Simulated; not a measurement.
# Al2V4O8, r2SCAN: a self-consistent calculation at fixed positions

Program: an electronic-structure code (development build), plane waves with its own PAW datasets. The cell is a slab in vacuum. It was generated, and needn't be a real material.

## Input

Lengths are in Å, energies in eV and positions fractional. Keys for the starting density, mixing and convergence are left out.

```yaml
crystal:
  lattice:
    - [5.682136, 0.0, 0.0]
    - [-3.15103, -5.025795, 0.0]
    - [0.0, 0.0, 20.71834858]
  atoms:
    - { symbol: Al, position: [0.072846, 0.920624, 0.44154979] }
    - { symbol: Al, position: [0.381778, 0.617447, 0.50910802] }
    - { symbol: V, position: [0.908575, 0.673373, 0.58973564] }
    - { symbol: V, position: [0.38073, 0.149707, 0.58859348] }
    - { symbol: V, position: [0.903906, 0.151294, 0.58831644] }
    - { symbol: V, position: [0.738041, 0.286225, 0.4738225] }
    - { symbol: O, position: [0.578898, 0.980251, 0.53132794] }
    - { symbol: O, position: [0.433441, 0.105496, 0.41625158] }
    - { symbol: O, position: [0.58035, 0.470331, 0.53282521] }
    - { symbol: O, position: [0.062608, 0.955051, 0.52575879] }
    - { symbol: O, position: [0.085844, 0.467578, 0.52892146] }
    - { symbol: O, position: [0.931201, 0.608757, 0.41824628] }
    - { symbol: O, position: [0.428677, 0.587784, 0.41325577] }
    - { symbol: O, position: [0.954168, 0.123523, 0.41026436] }
kpoints:
  mp_grid: { grid: [4, 4, 1], shift: [0.0, 0.0, 0.0] }
magnetization:
  spin_polarized: false
scf:
  occupations: { method: cold, width: 0.0197 }
  lower_state_search: "off"
hamiltonian:
  pseudopotentials: { kind: paw }
  xc: r2scan
efield:
  axis: 3
  dipole_correction: true
basis:
  ecutwfc: 500
```

## Result

- Free energy: -17292.3966 eV per cell, -1235.1712 eV per atom (its zero depends on the PAW datasets)
- Energy extrapolated to zero smearing: -17292.3967 eV per cell
- Valence electrons: 106
- k-points at the start of the run: 10
- Spin: not polarised

Electrons near each atom are the smooth valence density's integral over a sphere (radii in Å: Al 1.40, V 1.40, O 0.95). The spheres may overlap, only waves up to 11 Å⁻¹ are summed, and the values aren't ionic charges.

| Atom | Electrons |
|---|---|
| Al 1 | 4.54 |
| Al 2 | 4.63 |
| V 3 | 12.23 |
| V 4 | 12.23 |
| V 5 | 12.22 |
| V 6 | 12.62 |
| O 7 | 5.81 |
| O 8 | 5.60 |
| O 9 | 5.83 |
| O 10 | 5.82 |
| O 11 | 5.98 |
| O 12 | 5.68 |
| O 13 | 5.30 |
| O 14 | 5.49 |

Long-wave Fourier components of the smooth valence density, as the integral over the cell of the density times exp(-iG·r), in electrons:

| h k l | d, Å | Re | Im |
|---|---|---|---|
| 0 0 1 | 20.718 | -94.8 | 9.47 |
| 0 0 2 | 10.359 | 65.1 | -15.6 |
| 0 0 3 | 6.906 | -27.6 | 17.1 |
| 0 0 4 | 5.180 | -5.93 | -14.5 |
| 1 -1 0 | 5.075 | -5.99 | -13.9 |
| 0 1 0 | 5.026 | 4.64 | -17.3 |
| 1 -1 1 | 4.929 | 11.2 | 14.3 |
| 1 -1 -1 | 4.929 | 1.67 | 9.97 |
| 0 1 1 | 4.884 | -1.45 | 19.8 |
| 0 1 -1 | 4.884 | -5.58 | 11.8 |
| 1 0 0 | 4.814 | 9.78 | 12.9 |
| 1 0 1 | 4.689 | -9.55 | -7.68 |
| 1 0 -1 | 4.689 | -6.69 | -16.6 |
| 1 -1 2 | 4.557 | -14.9 | -11.7 |

This state isn't known to be the ground state.
